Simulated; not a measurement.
# CoN, r2SCAN: a self-consistent calculation at fixed positions

Program: an electronic-structure code (development build), plane waves with its own PAW datasets. The cell is a known structure type with other elements put in, at an estimated volume. It was generated, and needn't be a real material.

## Input

Lengths are in Å, energies in eV and positions fractional. Keys for the starting density, mixing and convergence are left out.

```yaml
crystal:
  lattice:
    - [0.0, 2.21698764, 2.21698764]
    - [2.21698764, 0.0, 2.21698764]
    - [2.21698764, 2.21698764, 0.0]
  atoms:
    - { symbol: Co, position: [0.0, 0.0, 0.0], spin: 4.0 }
    - { symbol: "N", position: [0.25, 0.25, 0.25] }
kpoints:
  mp_grid: { grid: [7, 7, 7], shift: [0.0, 0.0, 0.0] }
magnetization:
  spin_polarized: true
scf:
  occupations: { method: fermi_dirac, width: 0.0304 }
hamiltonian:
  pseudopotentials: { kind: paw }
  xc: r2scan
basis:
  ecutwfc: 500
```

## Result

- Free energy: -5515.8498 eV per cell, -2757.9249 eV per atom (its zero depends on the PAW datasets)
- Energy extrapolated to zero smearing: -5515.8479 eV per cell
- Valence electrons: 22
- k-points at the start of the run: 20
- Spin: collinear
- Total spin moment of the cell: about 1.0 μB

Electrons near each atom are the smooth valence density's integral over a sphere (radii in Å: Co 1.39, N 1.02). The spheres may overlap, only waves up to 11 Å⁻¹ are summed, and the values aren't ionic charges. The spin moments are the program's own, from other spheres that don't overlap.

| Atom | Electrons | Spin moment, μB |
|---|---|---|
| Co 1 | 17.39 | 0.99 |
| N 2 | 4.88 | -0.07 |

Long-wave Fourier components of the smooth valence density, as its integral over the cell times exp(-iG·r), in electrons:

| h k l | d, Å | Re | Im |
|---|---|---|---|
| 0 0 1 | 2.560 | 11.4 | -2.92 |
| 0 1 0 | 2.560 | 11.4 | -2.92 |
| 1 0 0 | 2.560 | 11.4 | -2.92 |
| 1 1 1 | 2.560 | 11.4 | 2.92 |
| 0 1 1 | 2.217 | 8.00 | 0.00 |
| 1 0 1 | 2.217 | 8.00 | 0.00 |
| 1 1 0 | 2.217 | 8.00 | 0.00 |
| 0 1 -1 | 1.568 | 8.63 | 0.00 |
| 1 0 -1 | 1.568 | 8.63 | 0.00 |
| 1 1 2 | 1.568 | 8.63 | 0.00 |
| 1 2 1 | 1.568 | 8.63 | 0.00 |
| 1 -1 0 | 1.568 | 8.63 | 0.00 |
| 2 1 1 | 1.568 | 8.63 | 0.00 |
| 0 1 2 | 1.337 | 6.05 | 0.65 |

This state isn't known to be the ground state.
